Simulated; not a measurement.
# S4Ru2, PBE: a self-consistent calculation at fixed positions

Program: an electronic-structure code (development build), plane waves with its own PAW datasets. The cell is a known structure type with other elements put in, at an estimated volume. It was generated, and needn't be a real material.

## Input

Lengths are in Å, energies in eV and positions fractional. Keys for the starting density, mixing and convergence are left out.

```yaml
crystal:
  lattice:
    - [1.56234231, 2.70605411, 0.0]
    - [-1.56234231, 2.70605411, 0.0]
    - [0.0, 0.0, 12.25925426]
  atoms:
    - { symbol: S, position: [0.3333, 0.3334, 0.625] }
    - { symbol: S, position: [0.6666, 0.6667, 0.125] }
    - { symbol: S, position: [0.3333, 0.3334, 0.875] }
    - { symbol: S, position: [0.6667, 0.6667, 0.375] }
    - { symbol: Ru, position: [0.3333, 0.3334, 0.25], spin: 2, spin_axis: [0.15111, -0.29426, -0.9437] }
    - { symbol: Ru, position: [0.6666, 0.6667, 0.75], spin: 2, spin_axis: [-0.31673, 0.70685, -0.63248] }
kpoints:
  mp_grid: { grid: [7, 7, 2], shift: [0.0, 0.0, 0.0] }
magnetization:
  noncollinear: true
  spin_orbit: false
scf:
  occupations: { method: gaussian, width: 0.1369 }
hamiltonian:
  pseudopotentials: { kind: paw }
  xc: pbe
basis:
  ecutwfc: 420
```

## Result

- Free energy: -15365.9900 eV per cell, -2560.9983 eV per atom (its zero depends on the PAW datasets)
- Energy extrapolated to zero smearing: -15365.9634 eV per cell
- Valence electrons: 56
- k-points at the start of the run: 50
- Spin: spinor wavefunctions, with every site's spin moment under 0.01 μB

Electrons near each atom are the smooth valence density's integral over a sphere (radii in Å: S 1.32, Ru 1.40). The spheres may overlap, only waves up to 11 Å⁻¹ are summed, and the values aren't ionic charges.

| Atom | Electrons |
|---|---|
| S 1 | 5.41 |
| S 2 | 5.41 |
| S 3 | 5.41 |
| S 4 | 5.41 |
| Ru 5 | 15.49 |
| Ru 6 | 15.49 |

Long-wave Fourier components of the smooth valence density, as its integral over the cell times exp(-iG·r), in electrons:

| h k l | d, Å | Re | Im |
|---|---|---|---|
| 0 0 2 | 6.130 | -27.9 | 0.00 |
| 0 0 4 | 3.065 | 9.17 | 0.00 |
| 0 1 0 | 2.706 | -13.0 | 0.00 |
| 1 0 0 | 2.706 | -13.0 | 0.00 |
| 1 1 0 | 2.706 | -13.0 | 0.00 |
| 0 1 1 | 2.642 | -9.75 | 0.00 |
| 0 1 -1 | 2.642 | 9.75 | 0.00 |
| 1 0 1 | 2.642 | -9.75 | 0.00 |
| 1 0 -1 | 2.642 | 9.74 | 0.00 |
| 1 1 1 | 2.642 | 9.75 | 0.00 |
| 1 1 -1 | 2.642 | -9.75 | 0.00 |
| 0 1 2 | 2.475 | 7.84 | 0.00 |
| 0 1 -2 | 2.475 | 7.84 | 0.00 |
| 1 0 2 | 2.475 | 7.84 | 0.00 |

This state isn't known to be the ground state.
